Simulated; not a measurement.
# O8Hf3, r2SCAN: a self-consistent calculation at fixed positions

Program: an electronic-structure code (development build), plane waves with its own PAW datasets. The cell is a crystal's, with a point defect. It was generated, and needn't be a real material.

## Input

Lengths are in Å, energies in eV and positions fractional. Keys for the starting density, mixing and convergence are left out.

```yaml
crystal:
  lattice:
    - [5.187329, -0.043428, -0.071745]
    - [-0.044002, 5.373584, -0.041146]
    - [-0.94338, -0.034084, 5.406997]
  atoms:
    - { symbol: O, position: [0.442824, 0.758481, 0.479585] }
    - { symbol: O, position: [0.550617, 0.250116, 0.048616] }
    - { symbol: O, position: [0.590018, 0.216817, 0.537288] }
    - { symbol: O, position: [0.423898, 0.724992, 0.990793] }
    - { symbol: Hf, position: [0.706427, 0.611907, 0.321244] }
    - { symbol: Hf, position: [0.720433, 0.937769, 0.787207] }
    - { symbol: Hf, position: [0.305566, 0.494613, 0.72044] }
    - { symbol: O, position: [0.069348, 0.31709, 0.319444] }
    - { symbol: O, position: [0.921152, 0.837627, 0.150108] }
    - { symbol: O, position: [0.915483, 0.633976, 0.629284] }
    - { symbol: O, position: [0.083116, 0.173486, 0.875979] }
kpoints:
  mp_grid: { grid: [4, 4, 4], shift: [0.5, 0.5, 0.5] }
magnetization:
  spin_polarized: false
scf:
  occupations: { method: fermi_dirac }
  lower_state_search: "off"
hamiltonian:
  pseudopotentials: { kind: paw }
  xc: r2scan
basis:
  ecutwfc: 500
```

## Result

- Free energy: -51749.3956 eV per cell, -4704.4905 eV per atom (its zero depends on the PAW datasets)
- Energy extrapolated to zero smearing: -51749.1979 eV per cell
- Valence electrons: 126
- k-points at the start of the run: 32
- Spin: not polarised

Electrons near each atom are the smooth valence density's integral over a sphere (radii in Å: O 0.95, Hf 1.40). The spheres may overlap, only waves up to 11 Å⁻¹ are summed, and the values aren't ionic charges.

| Atom | Electrons |
|---|---|
| O 1 | 5.81 |
| O 2 | 5.41 |
| O 3 | 5.54 |
| O 4 | 5.75 |
| Hf 5 | 24.71 |
| Hf 6 | 23.96 |
| Hf 7 | 24.06 |
| O 8 | 5.28 |
| O 9 | 5.62 |
| O 10 | 5.91 |
| O 11 | 5.41 |

Long-wave Fourier components of the smooth valence density, as its integral over the cell times exp(-iG·r), in electrons:

| h k l | d, Å | Re | Im |
|---|---|---|---|
| 0 0 1 | 5.393 | -7.62 | 20.9 |
| 0 1 0 | 5.372 | -18.4 | 21.2 |
| 1 0 0 | 5.097 | -18.0 | 22.5 |
| 1 0 -1 | 4.104 | -13.2 | 2.88 |
| 0 1 -1 | 3.836 | 14.1 | -15.8 |
| 0 1 1 | 3.777 | 23.2 | 5.87 |
| 1 -1 0 | 3.733 | 26.3 | 27.3 |
| 1 1 0 | 3.663 | -13.2 | 15.7 |
| 1 0 1 | 3.402 | 18.4 | -8.84 |
| 1 -1 -1 | 3.267 | 40.6 | 11.2 |
| 1 1 -1 | 3.256 | 49.2 | 5.71 |
| 1 -1 1 | 2.904 | -35.9 | 1.47 |
| 1 1 1 | 2.845 | -34.7 | 9.33 |
| 0 0 2 | 2.696 | -28.2 | 10.3 |

This state isn't known to be the ground state.
